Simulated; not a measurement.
# SrFeO2, r2SCANh: a self-consistent calculation at fixed positions

Program: an electronic-structure code (development build), plane waves with its own PAW datasets. The cell is a known structure type with other elements put in, then strained and with its atoms displaced. It was generated, and needn't be a real material.

## Input

Lengths are in Å, energies in eV and positions fractional. Keys for the starting density, mixing and convergence are left out.

```yaml
crystal:
  lattice:
    - [4.081833, -0.001241, -0.012381]
    - [-0.001241, 4.0498, 0.002712]
    - [-0.010674, 0.002338, 3.500845]
  atoms:
    - { symbol: Sr, position: [0.492796, 0.478596, 0.485158] }
    - { symbol: Fe, position: [0.984753, 0.014561, 0.037559], spin: 4.0 }
    - { symbol: O, position: [0.495851, 0.997009, 0.984733] }
    - { symbol: O, position: [0.014616, 0.521614, 0.965572] }
kpoints:
  mp_grid: { grid: [5, 5, 5], shift: [0, 0, 0] }
magnetization:
  spin_polarized: true
scf:
  occupations: { method: fermi_dirac, width: 0.1 }
hamiltonian:
  pseudopotentials: { kind: paw }
  xc: r2scanh
basis:
  ecutwfc: 500
```

## Result

- Free energy: -9180.4084 eV per cell, -2295.1021 eV per atom (its zero depends on the PAW datasets)
- Energy extrapolated to zero smearing: -9180.4083 eV per cell
- Valence electrons: 38
- k-points at the start of the run: 63
- Spin: collinear
- Total spin moment of the cell: about 4.0 μB

Electrons near each atom are the smooth valence density's integral over a sphere (radii in Å: Sr 1.40, Fe 1.40, O 0.95). The spheres may overlap, only waves up to 11 Å⁻¹ are summed, and the values aren't ionic charges. The spin moments are the program's own, from other spheres that don't overlap.

| Atom | Electrons | Spin moment, μB |
|---|---|---|
| Sr 1 | 8.07 | -0.01 |
| Fe 2 | 15.45 | 3.45 |
| O 3 | 5.71 | 0.16 |
| O 4 | 5.71 | 0.16 |

Long-wave Fourier components of the smooth valence density, as the integral over the cell of the density times exp(-iG·r), in electrons:

| h k l | d, Å | Re | Im |
|---|---|---|---|
| 1 0 0 | 4.082 | 6.57 | 0.34 |
| 0 1 0 | 4.050 | 6.69 | -1.20 |
| 0 0 1 | 3.501 | 16.2 | -1.78 |
| 1 -1 0 | 2.876 | 6.36 | 1.45 |
| 1 1 0 | 2.874 | 6.62 | 1.66 |
| 1 0 -1 | 2.665 | 13.7 | 2.24 |
| 0 1 1 | 2.650 | 13.7 | -2.34 |
| 1 0 1 | 2.649 | 14.2 | -0.90 |
| 0 1 -1 | 2.647 | 14.5 | 2.78 |
| 1 -1 -1 | 2.228 | -1.40 | 5.25 |
| 1 1 -1 | 2.225 | -0.60 | 3.62 |
| 1 1 1 | 2.218 | -0.77 | -3.35 |
| 1 -1 1 | 2.216 | -0.53 | -1.70 |
| 2 0 0 | 2.041 | 17.2 | 1.47 |

This state isn't known to be the ground state. A hybrid can settle in a wrong state on a partly filled d or f shell, so these values are doubtful.
